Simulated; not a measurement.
# In2Li2O4, PBE: a self-consistent calculation at fixed positions

Program: an electronic-structure code (development build), plane waves with its own PAW datasets. The cell is strained, with displaced atoms. It was generated, and needn't be a real material.

## Input

Lengths are in Å, energies in eV and positions fractional. Keys for the starting density, mixing and convergence are left out.

```yaml
crystal:
  lattice:
    - [0.012002, 4.255074, -0.01649]
    - [4.273997, 0.012002, 0.037837]
    - [2.102604, 2.151143, -4.639412]
  atoms:
    - { symbol: In, position: [0.990025, 0.997997, 0.030608] }
    - { symbol: In, position: [0.790661, 0.233546, 0.515799] }
    - { symbol: Li, position: [0.465777, 0.460863, 0.001726] }
    - { symbol: Li, position: [0.294245, 0.823243, 0.467923] }
    - { symbol: O, position: [0.282959, 0.212363, 0.501657] }
    - { symbol: O, position: [0.963576, 0.488491, 0.049731] }
    - { symbol: O, position: [0.451808, 0.02353, 0.020558] }
    - { symbol: O, position: [0.764878, 0.72933, 0.469957] }
kpoints:
  mp_grid: { grid: [5, 5, 4], shift: [0.5, 0.0, 0.0] }
magnetization:
  spin_polarized: false
scf:
  occupations: { method: fermi_dirac }
  lower_state_search: "off"
hamiltonian:
  pseudopotentials: { kind: paw }
  xc: pbe
basis:
  ecutwfc: 420
```

## Result

- Free energy: -13876.9951 eV per cell, -1734.6244 eV per atom (its zero depends on the PAW datasets)
- Energy extrapolated to zero smearing: -13876.9951 eV per cell
- Valence electrons: 56
- k-points at the start of the run: 51
- Spin: not polarised

Electrons near each atom are the smooth valence density's integral over a sphere (radii in Å: In 1.40, Li 1.40, O 0.95). The spheres may overlap, only waves up to 11 Å⁻¹ are summed, and the values aren't ionic charges.

| Atom | Electrons |
|---|---|
| In 1 | 11.92 |
| In 2 | 11.76 |
| Li 3 | 3.48 |
| Li 4 | 3.85 |
| O 5 | 5.71 |
| O 6 | 5.71 |
| O 7 | 5.74 |
| O 8 | 5.75 |

Long-wave Fourier components of the smooth valence density, as the integral over the cell of the density times exp(-iG·r), in electrons:

| h k l | d, Å | Re | Im |
|---|---|---|---|
| 0 0 1 | 4.649 | -0.30 | -4.76 |
| 0 1 0 | 3.909 | 9.36 | -8.54 |
| 1 0 1 | 3.881 | 5.55 | -9.29 |
| 1 0 0 | 3.858 | 8.05 | 6.41 |
| 0 1 1 | 3.857 | 6.57 | 4.75 |
| 1 1 1 | 3.024 | 0.14 | 3.87 |
| 1 -1 0 | 3.007 | 0.47 | -3.04 |
| 1 -1 1 | 2.546 | 0.15 | -1.96 |
| 1 1 0 | 2.543 | -0.14 | -2.97 |
| 0 1 -1 | 2.530 | 1.30 | 4.03 |
| 1 1 2 | 2.527 | -0.05 | -3.96 |
| 1 0 2 | 2.515 | 5.10 | -0.07 |
| 1 -1 -1 | 2.504 | 1.71 | -0.89 |
| 1 0 -1 | 2.496 | 3.71 | -3.09 |

This state isn't known to be the ground state.
